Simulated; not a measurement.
# Ga4Li4S8, PBE: a self-consistent calculation at fixed positions

Program: an electronic-structure code (development build), plane waves with its own PAW datasets. The cell is strained, with displaced atoms. It was generated, and needn't be a real material.

## Input

Lengths are in Å, energies in eV and positions fractional. Keys for the starting density, mixing and convergence are left out.

```yaml
crystal:
  lattice:
    - [6.716883, -0.000561, -0.119648]
    - [-0.000677, 8.066161, 0.08207]
    - [-0.114215, 0.064896, 6.316464]
  atoms:
    - { symbol: Ga, position: [0.047973, 0.882553, 0.620747] }
    - { symbol: Ga, position: [0.934554, 0.109676, 0.141938] }
    - { symbol: Ga, position: [0.436198, 0.352783, 0.111363] }
    - { symbol: Ga, position: [0.558058, 0.620633, 0.61116] }
    - { symbol: Li, position: [0.418126, 0.886271, 0.124462] }
    - { symbol: Li, position: [0.611732, 0.107286, 0.640674] }
    - { symbol: Li, position: [0.067424, 0.389516, 0.628282] }
    - { symbol: Li, position: [0.923546, 0.633678, 0.141583] }
    - { symbol: S, position: [0.079782, 0.85752, 0.980643] }
    - { symbol: S, position: [0.946572, 0.107035, 0.486688] }
    - { symbol: S, position: [0.428999, 0.390837, 0.457246] }
    - { symbol: S, position: [0.600171, 0.6241, 0.020867] }
    - { symbol: S, position: [0.908685, 0.643987, 0.550755] }
    - { symbol: S, position: [0.085494, 0.357751, 0.008139] }
    - { symbol: S, position: [0.593001, 0.136972, 0.018203] }
    - { symbol: S, position: [0.377276, 0.881667, 0.490014] }
kpoints:
  mp_grid: { grid: [3, 3, 3], shift: [0.0, 0.0, 0.0] }
magnetization:
  spin_polarized: false
scf:
  occupations: { method: fermi_dirac, width: 0.0148 }
  lower_state_search: "off"
hamiltonian:
  pseudopotentials: { kind: paw }
  xc: pbe
basis:
  ecutwfc: 420
```

## Result

- Free energy: -23181.7288 eV per cell, -1448.8580 eV per atom (its zero depends on the PAW datasets)
- Energy extrapolated to zero smearing: -23181.7288 eV per cell
- Valence electrons: 112
- k-points at the start of the run: 14
- Spin: not polarised

Electrons near each atom are the smooth valence density's integral over a sphere (radii in Å: Ga 1.40, Li 1.40, S 1.32). The spheres may overlap, only waves up to 11 Å⁻¹ are summed, and the values aren't ionic charges.

| Atom | Electrons |
|---|---|
| Ga 1 | 12.55 |
| Ga 2 | 12.10 |
| Ga 3 | 12.28 |
| Ga 4 | 11.90 |
| Li 5 | 2.89 |
| Li 6 | 2.65 |
| Li 7 | 2.74 |
| Li 8 | 2.88 |
| S 9 | 5.35 |
| S 10 | 5.60 |
| S 11 | 5.41 |
| S 12 | 5.26 |
| S 13 | 5.44 |
| S 14 | 5.31 |
| S 15 | 5.47 |
| S 16 | 5.31 |

Long-wave Fourier components of the smooth valence density, as the integral over the cell of the density times exp(-iG·r), in electrons:

| h k l | d, Å | Re | Im |
|---|---|---|---|
| 0 1 0 | 8.065 | 2.79 | 0.41 |
| 1 0 0 | 6.714 | 1.89 | 0.72 |
| 0 0 1 | 6.312 | -0.70 | -2.43 |
| 1 1 0 | 5.161 | 24.2 | 2.32 |
| 1 -1 0 | 5.159 | 26.4 | -3.18 |
| 0 1 1 | 5.021 | -19.2 | -20.9 |
| 0 1 -1 | 4.922 | 18.5 | -17.5 |
| 1 0 -1 | 4.684 | -1.19 | -2.23 |
| 1 0 1 | 4.519 | -2.41 | 2.72 |
| 1 -1 -1 | 4.077 | -8.99 | 4.89 |
| 0 2 0 | 4.032 | 0.40 | -0.26 |
| 1 1 -1 | 4.024 | -8.67 | 9.58 |
| 1 1 1 | 3.967 | 1.50 | 7.30 |
| 1 -1 1 | 3.917 | 4.16 | 2.69 |

This state isn't known to be the ground state.
